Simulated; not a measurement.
# RuCoO3, PBEsol: a self-consistent calculation at fixed positions

Program: an electronic-structure code (development build), plane waves with its own PAW datasets. The cell is a known structure type with other elements put in, at an estimated volume. It was generated, and needn't be a real material.

## Input

Lengths are in Å, energies in eV and positions fractional. Keys for the starting density, mixing and convergence are left out.

```yaml
crystal:
  lattice:
    - [3.43704397, 0.0, 0.0]
    - [0.0, 3.43704397, 0.0]
    - [0.0, 0.0, 3.43704397]
  atoms:
    - { symbol: Ru, position: [0.5, 0.5, 0.5], spin: 2, spin_axis: [0.44721, 0.0, 0.89443] }
    - { symbol: Co, position: [0.0, 0.0, 0.0], spin: 3, spin_axis: [0.44721, 0.0, -0.89443] }
    - { symbol: O, position: [0.5, 0.0, 0.0] }
    - { symbol: O, position: [0.0, 0.5, 0.0] }
    - { symbol: O, position: [0.0, 0.0, 0.5] }
kpoints:
  mp_grid: { grid: [5, 5, 5], shift: [0.5, 0.5, 0.5] }
magnetization:
  noncollinear: true
  spin_orbit: false
scf:
  occupations: { method: fermi_dirac, width: 0.0322 }
hamiltonian:
  pseudopotentials: { kind: paw }
  xc: pbesol
basis:
  ecutwfc: 420
```

## Result

- Free energy: -12583.3201 eV per cell, -2516.6640 eV per atom (its zero depends on the PAW datasets)
- Energy extrapolated to zero smearing: -12583.3134 eV per cell
- Valence electrons: 51
- k-points at the start of the run: 10
- Spin: spinor wavefunctions, with every site's spin moment under 0.01 μB

Electrons near each atom are the smooth valence density's integral over a sphere (radii in Å: Ru 1.40, Co 1.39, O 0.95). The spheres may overlap, only waves up to 11 Å⁻¹ are summed, and the values aren't ionic charges.

| Atom | Electrons |
|---|---|
| Ru 1 | 14.73 |
| Co 2 | 20.73 |
| O 3 | 5.82 |
| O 4 | 5.82 |
| O 5 | 5.82 |

Long-wave Fourier components of the smooth valence density, as its integral over the cell times exp(-iG·r), in electrons:

| h k l | d, Å | Re | Im |
|---|---|---|---|
| 0 0 1 | 3.437 | 7.29 | 0.00 |
| 0 1 0 | 3.437 | 7.29 | 0.00 |
| 1 0 0 | 3.437 | 7.29 | 0.00 |
| 0 1 1 | 2.430 | 15.0 | 0.00 |
| 0 1 -1 | 2.430 | 15.0 | 0.00 |
| 1 0 1 | 2.430 | 15.0 | 0.00 |
| 1 0 -1 | 2.430 | 15.0 | 0.00 |
| 1 1 0 | 2.430 | 15.0 | 0.00 |
| 1 -1 0 | 2.430 | 15.0 | 0.00 |
| 1 1 1 | 1.984 | -5.15 | 0.00 |
| 1 1 -1 | 1.984 | -5.15 | 0.00 |
| 1 -1 1 | 1.984 | -5.15 | 0.00 |
| 1 -1 -1 | 1.984 | -5.15 | 0.00 |
| 0 0 2 | 1.718 | 19.8 | 0.00 |

This state isn't known to be the ground state.
